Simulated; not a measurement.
# Eu2BaNiO5, PBE: a self-consistent calculation at fixed positions

Program: an electronic-structure code (development build), plane waves with its own PAW datasets. The cell is a crystal's, with a point defect. It was generated, and needn't be a real material.

## Input

Lengths are in Å, energies in eV and positions fractional. Keys for the starting density, mixing and convergence are left out.

```yaml
crystal:
  lattice:
    - [-0.023471, 6.10014, -0.008621]
    - [3.95919, -0.015242, 0.01149]
    - [1.950463, 3.050925, -5.916169]
  atoms:
    - { symbol: Eu, position: [0.995137, 0.017835, 0.007882] }
    - { symbol: Eu, position: [0.707457, 0.194457, 0.58685] }
    - { symbol: Ba, position: [0.293463, 0.778351, 0.407806] }
    - { symbol: Ni, position: [0.50945, 0.505682, 0.996067] }
    - { symbol: O, position: [0.104317, 0.352109, 0.288139] }
    - { symbol: O, position: [0.598396, 0.35553, 0.283048] }
    - { symbol: O, position: [0.906051, 0.637559, 0.700488] }
    - { symbol: O, position: [0.400546, 0.666718, 0.709758] }
    - { symbol: O, position: [0.508064, 0.98777, 0.004192] }
kpoints:
  mp_grid: { grid: [4, 5, 3], shift: [0.0, 0.5, 0.5] }
magnetization:
  spin_polarized: false
scf:
  occupations: { method: fermi_dirac }
  lower_state_search: "off"
hamiltonian:
  pseudopotentials: { kind: paw }
  xc: pbe
basis:
  ecutwfc: 420
```

## Result

- Free energy: -32151.4636 eV per cell, -3572.3848 eV per atom (its zero depends on the PAW datasets)
- Energy extrapolated to zero smearing: -32150.5848 eV per cell
- Valence electrons: 92
- k-points at the start of the run: 31
- Spin: not polarised

Electrons near each atom are the smooth valence density's integral over a sphere (radii in Å: Eu 1.40, Ba 1.40, Ni 1.38, O 0.95). The spheres may overlap, only waves up to 11 Å⁻¹ are summed, and the values aren't ionic charges.

| Atom | Electrons |
|---|---|
| Eu 1 | 14.53 |
| Eu 2 | 14.70 |
| Ba 3 | 7.69 |
| Ni 4 | 17.54 |
| O 5 | 5.56 |
| O 6 | 5.56 |
| O 7 | 5.56 |
| O 8 | 5.54 |
| O 9 | 5.64 |

Long-wave Fourier components of the smooth valence density, as its integral over the cell times exp(-iG·r), in electrons:

| h k l | d, Å | Re | Im |
|---|---|---|---|
| 0 0 1 | 5.918 | 12.2 | 2.64 |
| 1 0 1 | 5.428 | -14.4 | -5.58 |
| 1 0 0 | 5.416 | -13.7 | 7.83 |
| 0 1 0 | 3.761 | -5.71 | -5.98 |
| 0 1 1 | 3.748 | -7.22 | 5.09 |
| 1 -1 0 | 3.333 | 4.16 | 3.05 |
| 1 0 2 | 3.317 | 3.31 | 4.36 |
| 1 1 1 | 3.309 | 6.15 | -3.66 |
| 1 0 -1 | 3.308 | 1.94 | -2.35 |
| 2 0 1 | 3.050 | 22.8 | -1.74 |
| 0 0 2 | 2.959 | 17.4 | -6.63 |
| 1 -1 1 | 2.912 | 29.0 | -3.43 |
| 1 -1 -1 | 2.896 | 29.3 | 4.97 |
| 1 1 0 | 2.893 | 28.4 | 1.21 |

This state isn't known to be the ground state.
